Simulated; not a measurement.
# AgH4, r2SCAN50: a self-consistent calculation at fixed positions

Program: an electronic-structure code (development build), plane waves with its own PAW datasets. The system is an isolated atom, molecule or cluster in a periodic box.

## Input

Lengths are in Å, energies in eV and positions fractional. Keys for the starting density, mixing and convergence are left out.

```yaml
crystal:
  lattice:
    - [11.584889, 0.0, 0.0]
    - [0.0, 11.584889, 0.0]
    - [0.0, 0.0, 11.584889]
  atoms:
    - { symbol: Ag, position: [0.5, 0.5, 0.5] }
    - { symbol: H, position: [0.58847104, 0.58847104, 0.58847104] }
    - { symbol: H, position: [0.58847104, 0.41152896, 0.41152896] }
    - { symbol: H, position: [0.41152896, 0.58847104, 0.41152896] }
    - { symbol: H, position: [0.41152896, 0.41152896, 0.58847104] }
kpoints:
  mp_grid: { grid: [1, 1, 1], shift: [0, 0, 0] }
magnetization:
  spin_polarized: false
scf:
  occupations: { method: gaussian, width: 0.0425 }
hamiltonian:
  pseudopotentials: { kind: paw }
  xc: r2scan50
basis:
  ecutwfc: 500
```

## Result

- Free energy: -7655.9470 eV per cell, -1531.1894 eV per atom (its zero depends on the PAW datasets)
- Valence electrons: 23
- Spin: not polarised

Electrons near each atom are the smooth valence density's integral over a sphere (radii in Å: Ag 1.40, H 0.66). The spheres may overlap, only waves up to 11 Å⁻¹ are summed, and the values aren't ionic charges.

| Atom | Electrons |
|---|---|
| Ag 1 | 18.14 |
| H 2 | 0.53 |
| H 3 | 0.53 |
| H 4 | 0.53 |
| H 5 | 0.53 |

Long-wave Fourier components of the smooth valence density, as its integral over the cell times exp(-iG·r), in electrons:

| h k l | d, Å | Re | Im |
|---|---|---|---|
| 0 0 1 | 11.585 | -21.7 | 0.00 |
| 0 1 0 | 11.585 | -21.7 | 0.00 |
| 1 0 0 | 11.585 | -21.7 | 0.00 |
| 0 1 1 | 8.192 | 20.5 | 0.00 |
| 0 1 -1 | 8.192 | 20.5 | 0.00 |
| 1 0 1 | 8.192 | 20.5 | 0.00 |
| 1 0 -1 | 8.192 | 20.5 | 0.00 |
| 1 1 0 | 8.192 | 20.5 | 0.00 |
| 1 -1 0 | 8.192 | 20.5 | 0.00 |
| 1 1 1 | 6.689 | -19.5 | -0.53 |
| 1 1 -1 | 6.689 | -19.5 | 0.52 |
| 1 -1 1 | 6.689 | -19.5 | 0.53 |
| 1 -1 -1 | 6.689 | -19.5 | -0.52 |
| 0 0 2 | 5.792 | 18.3 | 0.00 |

This state isn't known to be the ground state.
